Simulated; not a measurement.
# CrF6Mg, r2SCAN +U: a self-consistent calculation at fixed positions

Program: an electronic-structure code (development build), plane waves with its own PAW datasets. The cell is strained, with displaced atoms. It was generated, and needn't be a real material.

## Input

Lengths are in Å, energies in eV and positions fractional. Keys for the starting density, mixing and convergence are left out.

```yaml
crystal:
  lattice:
    - [4.885825, -0.004677, 0.013356]
    - [-2.446963, 4.239421, -0.018832]
    - [0.014194, -2.836796, 4.273731]
  atoms:
    - { symbol: Cr, position: [0.025963, 0.011738, 0.013965] }
    - { symbol: F, position: [0.253551, 0.899951, 0.760454] }
    - { symbol: F, position: [0.866777, 0.10489, 0.762543] }
    - { symbol: F, position: [0.655723, 0.519837, 0.759521] }
    - { symbol: F, position: [0.760311, 0.100099, 0.252281] }
    - { symbol: F, position: [0.157606, 0.910027, 0.257618] }
    - { symbol: F, position: [0.346885, 0.498675, 0.246624] }
    - { symbol: Mg, position: [0.511701, 0.009468, 0.508517] }
kpoints:
  mp_grid: { grid: [5, 5, 4], shift: [0.0, 0.0, 0.5] }
magnetization:
  spin_polarized: true
scf:
  occupations: { method: cold, width: 0.0128 }
hamiltonian:
  pseudopotentials: { kind: paw }
  xc: r2scan
  hubbard:
    projectors: all-electron-ortho-atomic
    sites: [{ species: Cr, l: d, u_eff: 4.19 }]
basis:
  ecutwfc: 500
```

## Result

- Free energy: -10171.9249 eV per cell, -1271.4906 eV per atom (its zero depends on the PAW datasets)
- Energy extrapolated to zero smearing: -10171.9249 eV per cell
- Valence electrons: 66
- k-points at the start of the run: 50
- Spin: collinear
- Total spin moment of the cell: about 2.0 μB

Electrons near each atom are the smooth valence density's integral over a sphere (radii in Å: Cr 1.40, F 0.96, Mg 1.40). The spheres may overlap, only waves up to 11 Å⁻¹ are summed, and the values aren't ionic charges. The spin moments are the program's own, from other spheres that don't overlap.

| Atom | Electrons | Spin moment, μB |
|---|---|---|
| Cr 1 | 15.44 | 1.63 |
| F 2 | 6.82 | 0.00 |
| F 3 | 6.80 | -0.01 |
| F 4 | 6.80 | -0.01 |
| F 5 | 6.81 | -0.01 |
| F 6 | 6.83 | 0.00 |
| F 7 | 6.83 | 0.00 |
| Mg 8 | 10.97 | 0.00 |

Eigenvalues of the Hubbard occupation matrices (spin up; spin down):

- Cr 1 3d: 0.26 0.33 0.33 0.97 0.97; 0.12 0.12 0.17 0.28 0.28

Long-wave Fourier components of the smooth valence density, as its integral over the cell times exp(-iG·r), in electrons:

| h k l | d, Å | Re | Im |
|---|---|---|---|
| 0 0 1 | 4.266 | 3.75 | -0.52 |
| 0 1 -1 | 4.029 | 3.50 | 0.39 |
| 1 0 0 | 4.018 | 3.30 | -1.59 |
| 1 -1 0 | 4.013 | 3.70 | -0.12 |
| 1 -1 1 | 3.545 | 24.5 | -1.62 |
| 1 0 -1 | 3.525 | 24.4 | -0.88 |
| 0 1 0 | 3.523 | 24.7 | -0.97 |
| 0 1 -2 | 2.560 | 8.59 | -0.34 |
| 1 0 1 | 2.554 | 8.16 | -2.38 |
| 1 -1 -1 | 2.544 | 8.74 | 0.08 |
| 1 -2 1 | 2.447 | 1.53 | -1.37 |
| 1 1 -1 | 2.443 | 1.53 | -1.46 |
| 2 -1 0 | 2.443 | 1.53 | -0.91 |
| 1 -1 2 | 2.198 | 0.67 | -1.77 |

This state isn't known to be the ground state.
